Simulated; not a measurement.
# Rh6Np2, PBE +U: a self-consistent calculation at fixed positions

Program: an electronic-structure code (development build), plane waves with its own PAW datasets. The cell matches entry 1523565 of the Crystallography Open Database, at 1.010 times its volume per atom.

## Input

Lengths are in Å, energies in eV and positions fractional. Keys for the starting density, mixing and convergence are left out.

```yaml
crystal:
  lattice:
    - [4.04799443, 4.04799443, 0.0]
    - [4.04799443, -4.04799443, 0.0]
    - [0.0, 0.0, 4.04799443]
  atoms:
    - { symbol: Rh, position: [0.25, 0.75, 0.5], spin: 1.0 }
    - { symbol: Rh, position: [0.75, 0.25, 0.5], spin: -1.0 }
    - { symbol: Rh, position: [0.25, 0.25, 0.5], spin: 1.0 }
    - { symbol: Rh, position: [0.75, 0.75, 0.5], spin: -1.0 }
    - { symbol: Rh, position: [0.0, 0.5, 0.0], spin: 1.0 }
    - { symbol: Rh, position: [0.5, 0.0, 0.0], spin: -1.0 }
    - { symbol: Np, position: [0.0, 0.0, 0.0], spin: 3.0 }
    - { symbol: Np, position: [0.5, 0.5, 0.0], spin: -3.0 }
kpoints:
  mp_grid: { grid: [3, 3, 5], shift: [0.5, 0.5, 0.5] }
magnetization:
  spin_polarized: true
scf:
  occupations: { method: fermi_dirac }
hamiltonian:
  pseudopotentials: { kind: paw }
  xc: pbe
  hubbard:
    projectors: all-electron-ortho-atomic
    sites: [{ species: Np, l: f, u_eff: 5.31 }]
basis:
  ecutwfc: 420
```

## Result

- Free energy: -67544.7131 eV per cell, -8443.0891 eV per atom (its zero depends on the PAW datasets)
- Energy extrapolated to zero smearing: -67544.5817 eV per cell
- Valence electrons: 132
- k-points at the start of the run: 12
- Spin: collinear
- Total spin moment of the cell: about 0.0 μB

Electrons near each atom are the smooth valence density's integral over a sphere (radii in Å: Rh 1.40, Np 1.40). The spheres may overlap, only waves up to 11 Å⁻¹ are summed, and the values aren't ionic charges. The spin moments are the program's own, from other spheres that don't overlap.

| Atom | Electrons | Spin moment, μB |
|---|---|---|
| Rh 1 | 16.35 | 0.00 |
| Rh 2 | 16.35 | 0.00 |
| Rh 3 | 16.35 | 0.00 |
| Rh 4 | 16.35 | 0.00 |
| Rh 5 | 16.36 | 0.00 |
| Rh 6 | 16.36 | 0.00 |
| Np 7 | 12.21 | 2.95 |
| Np 8 | 12.21 | -2.95 |

Long-wave Fourier components of the smooth valence density, as the integral over the cell of the density times exp(-iG·r), in electrons:

| h k l | d, Å | Re | Im |
|---|---|---|---|
| 0 0 1 | 4.048 | -7.82 | 0.00 |
| 1 1 0 | 4.048 | -7.87 | 0.00 |
| 1 -1 0 | 4.048 | -7.87 | 0.00 |
| 0 2 0 | 2.862 | -8.62 | 0.00 |
| 1 1 1 | 2.862 | -8.60 | 0.00 |
| 1 1 -1 | 2.862 | -8.60 | 0.00 |
| 1 -1 1 | 2.862 | -8.60 | 0.00 |
| 1 -1 -1 | 2.862 | -8.60 | 0.00 |
| 2 0 0 | 2.862 | -8.62 | 0.00 |
| 0 2 1 | 2.337 | 57.7 | 0.00 |
| 0 2 -1 | 2.337 | 57.7 | 0.00 |
| 2 0 1 | 2.337 | 57.7 | 0.00 |
| 2 0 -1 | 2.337 | 57.7 | 0.00 |
| 0 0 2 | 2.024 | 46.4 | 0.00 |

This state isn't known to be the ground state. An open f shell has many self-consistent states, and a run often ends in a higher one.
